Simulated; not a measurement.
# Nb3LiY2, PBEsol: a self-consistent calculation at fixed positions

Program: an electronic-structure code (development build), plane waves with its own PAW datasets. The cell is a crystal's, with a point defect. It was generated, and needn't be a real material.

## Input

Lengths are in Å, energies in eV and positions fractional. Keys for the starting density, mixing and convergence are left out.

```yaml
crystal:
  lattice:
    - [0.007087, 3.999891, 4.027128]
    - [3.972156, 0.028597, 4.005618]
    - [3.998813, 4.005038, 0.001941]
  atoms:
    - { symbol: Nb, position: [0.588559, 0.624429, 0.598021] }
    - { symbol: Li, position: [0.18863, 0.569296, 0.64457] }
    - { symbol: Nb, position: [0.711664, 0.591875, 0.107537] }
    - { symbol: Nb, position: [0.631269, 0.10438, 0.665081] }
    - { symbol: "Y", position: [0.068561, 0.968686, 0.023809] }
    - { symbol: "Y", position: [0.246055, 0.211472, 0.247681] }
kpoints:
  mp_grid: { grid: [4, 4, 4], shift: [0.5, 0.0, 0.5] }
magnetization:
  spin_polarized: false
scf:
  occupations: { method: fermi_dirac, width: 0.0897 }
  lower_state_search: "off"
hamiltonian:
  pseudopotentials: { kind: paw }
  xc: pbesol
basis:
  ecutwfc: 420
```

## Result

- Free energy: -21276.4651 eV per cell, -3546.0775 eV per atom (its zero depends on the PAW datasets)
- Energy extrapolated to zero smearing: -21276.3829 eV per cell
- Valence electrons: 64
- k-points at the start of the run: 32
- Spin: not polarised

Electrons near each atom are the smooth valence density's integral over a sphere (radii in Å: Nb 1.40, Li 1.40, Y 1.40). The spheres may overlap, only waves up to 11 Å⁻¹ are summed, and the values aren't ionic charges.

| Atom | Electrons |
|---|---|
| Nb 1 | 11.48 |
| Li 2 | 3.31 |
| Nb 3 | 11.48 |
| Nb 4 | 11.44 |
| Y 5 | 8.96 |
| Y 6 | 9.04 |

Long-wave Fourier components of the smooth valence density, as its integral over the cell times exp(-iG·r), in electrons:

| h k l | d, Å | Re | Im |
|---|---|---|---|
| 1 1 1 | 4.628 | -9.52 | 1.43 |
| 0 0 1 | 4.625 | 1.01 | 0.89 |
| 1 0 0 | 4.617 | -9.07 | 8.49 |
| 0 1 0 | 4.583 | -0.06 | 1.20 |
| 1 1 0 | 4.015 | -1.56 | -9.41 |
| 1 0 1 | 3.988 | 4.63 | -10.7 |
| 0 1 1 | 3.982 | 0.66 | 4.83 |
| 2 1 1 | 2.838 | 12.1 | -10.5 |
| 1 0 -1 | 2.834 | 15.2 | 4.72 |
| 1 1 2 | 2.830 | 4.91 | -6.78 |
| 0 1 -1 | 2.821 | 5.09 | -0.41 |
| 1 2 1 | 2.820 | 5.09 | -0.58 |
| 1 -1 0 | 2.806 | 11.8 | -4.47 |
| 2 1 0 | 2.423 | 6.90 | 2.63 |

This state isn't known to be the ground state.
